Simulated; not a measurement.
# Li3Au, PBE: a self-consistent calculation at fixed positions

Program: an electronic-structure code (development build), plane waves with its own PAW datasets. The cell is strained, with displaced atoms. It was generated, and needn't be a real material.

## Input

Lengths are in Å, energies in eV and positions fractional. Keys for the starting density, mixing and convergence are left out.

```yaml
crystal:
  lattice:
    - [-0.155285, 3.073549, 3.173766]
    - [2.92487, -0.140247, 3.158728]
    - [2.871148, 3.004789, -0.086525]
  atoms:
    - { symbol: Li, position: [0.241006, 0.249233, 0.266695] }
    - { symbol: Li, position: [0.729968, 0.752223, 0.776399] }
    - { symbol: Li, position: [0.519536, 0.479926, 0.506044] }
    - { symbol: Au, position: [0.988493, 0.00786, 0.993649] }
kpoints:
  mp_grid: { grid: [5, 5, 5], shift: [0.0, 0.0, 0.0] }
magnetization:
  spin_polarized: false
scf:
  occupations: { method: fermi_dirac }
  lower_state_search: "off"
hamiltonian:
  pseudopotentials: { kind: paw }
  xc: pbe
basis:
  ecutwfc: 420
```

## Result

- Free energy: -13764.9741 eV per cell, -3441.2435 eV per atom (its zero depends on the PAW datasets)
- Energy extrapolated to zero smearing: -13764.9531 eV per cell
- Valence electrons: 28
- k-points at the start of the run: 63
- Spin: not polarised

Electrons near each atom are the smooth valence density's integral over a sphere (radii in Å: Li 1.40, Au 1.40). The spheres may overlap, only waves up to 11 Å⁻¹ are summed, and the values aren't ionic charges.

| Atom | Electrons |
|---|---|
| Li 1 | 2.91 |
| Li 2 | 2.92 |
| Li 3 | 2.68 |
| Au 4 | 17.85 |

Long-wave Fourier components of the smooth valence density, as its integral over the cell times exp(-iG·r), in electrons:

| h k l | d, Å | Re | Im |
|---|---|---|---|
| 1 0 0 | 3.669 | 11.4 | 1.23 |
| 0 1 0 | 3.641 | 11.6 | -0.94 |
| 0 0 1 | 3.550 | 11.5 | 0.61 |
| 1 1 1 | 3.422 | 11.0 | 0.90 |
| 1 1 0 | 3.208 | 10.4 | -0.04 |
| 1 0 1 | 3.103 | 10.0 | 1.23 |
| 0 1 1 | 2.969 | 9.73 | 0.56 |
| 0 1 -1 | 2.258 | 13.1 | -0.08 |
| 1 -1 0 | 2.224 | 12.8 | 0.92 |
| 1 0 -1 | 2.217 | 12.8 | 0.84 |
| 2 1 1 | 2.204 | 12.7 | 0.99 |
| 1 2 1 | 2.143 | 12.4 | 0.08 |
| 1 1 2 | 2.075 | 11.9 | 0.10 |
| 2 1 0 | 1.933 | 5.29 | 0.84 |

This state isn't known to be the ground state.
